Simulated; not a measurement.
# Pt4Sn4, a composed functional: a self-consistent calculation at fixed positions

Program: an electronic-structure code (development build), plane waves with its own PAW datasets. The cell is a known structure type with other elements put in, at an estimated volume. It was generated, and needn't be a real material.

## Input

Lengths are in Å, energies in eV and positions fractional. Keys for the starting density, mixing and convergence are left out.

```yaml
crystal:
  lattice:
    - [6.628272, 0.0, 0.0]
    - [0.0, 6.240679, 0.0]
    - [0.0, 0.0, 4.029441]
  atoms:
    - { symbol: Pt, position: [0.195, 0.01, 0.25] }
    - { symbol: Pt, position: [0.805, 0.99, 0.75] }
    - { symbol: Pt, position: [0.695, 0.49, 0.75] }
    - { symbol: Pt, position: [0.305, 0.51, 0.25] }
    - { symbol: Sn, position: [0.59, 0.195, 0.25] }
    - { symbol: Sn, position: [0.41, 0.805, 0.75] }
    - { symbol: Sn, position: [0.09, 0.305, 0.75] }
    - { symbol: Sn, position: [0.91, 0.695, 0.25] }
kpoints:
  mp_grid: { grid: [2, 2, 3], shift: [0, 0, 0] }
magnetization:
  spin_polarized: false
scf:
  occupations: { method: gaussian, width: 0.1309 }
hamiltonian:
  pseudopotentials: { kind: paw }
  xc:
    exchange: hjs_pbesol
    correlation: pbesol
    exx: { coeff: 0.162, omega: 0.292 }
basis:
  ecutwfc: 420
```

## Result

The hybrid ran on the mesh above. Its free energy and density were then corrected to a 3×3×5 mesh, by adding the change that a PBEsol run showed between the two meshes.

- Free energy: -73499.5550 eV per cell, -9187.4444 eV per atom (its zero depends on the PAW datasets)
- Valence electrons: 128
- k-points at the start of the run: 8
- Spin: not polarised

Electrons near each atom are the smooth valence density's integral over a sphere (radii in Å: Pt 1.40, Sn 1.40). The spheres may overlap, only waves up to 11 Å⁻¹ are summed, and the values aren't ionic charges.

| Atom | Electrons |
|---|---|
| Pt 1 | 16.98 |
| Pt 2 | 16.98 |
| Pt 3 | 16.98 |
| Pt 4 | 16.98 |
| Sn 5 | 12.26 |
| Sn 6 | 12.26 |
| Sn 7 | 12.26 |
| Sn 8 | 12.26 |

Long-wave Fourier components of the smooth valence density, as the integral over the cell of the density times exp(-iG·r), in electrons:

| h k l | d, Å | Re | Im |
|---|---|---|---|
| 1 1 0 | 4.544 | 7.15 | 0.00 |
| 1 -1 0 | 4.544 | 7.15 | 0.00 |
| 1 0 1 | 3.443 | -26.5 | 0.00 |
| 1 0 -1 | 3.443 | 26.5 | 0.00 |
| 2 0 0 | 3.314 | -21.6 | 0.00 |
| 0 2 0 | 3.120 | 18.9 | 0.00 |
| 1 1 1 | 3.015 | 24.9 | 0.00 |
| 1 1 -1 | 3.015 | -24.9 | 0.00 |
| 1 -1 1 | 3.015 | -24.9 | 0.00 |
| 1 -1 -1 | 3.015 | 24.9 | 0.00 |
| 2 1 0 | 2.927 | -28.7 | 0.00 |
| 2 -1 0 | 2.927 | 28.7 | 0.00 |
| 1 2 0 | 2.823 | 5.72 | 0.00 |
| 1 -2 0 | 2.823 | -5.72 | 0.00 |

This state isn't known to be the ground state.
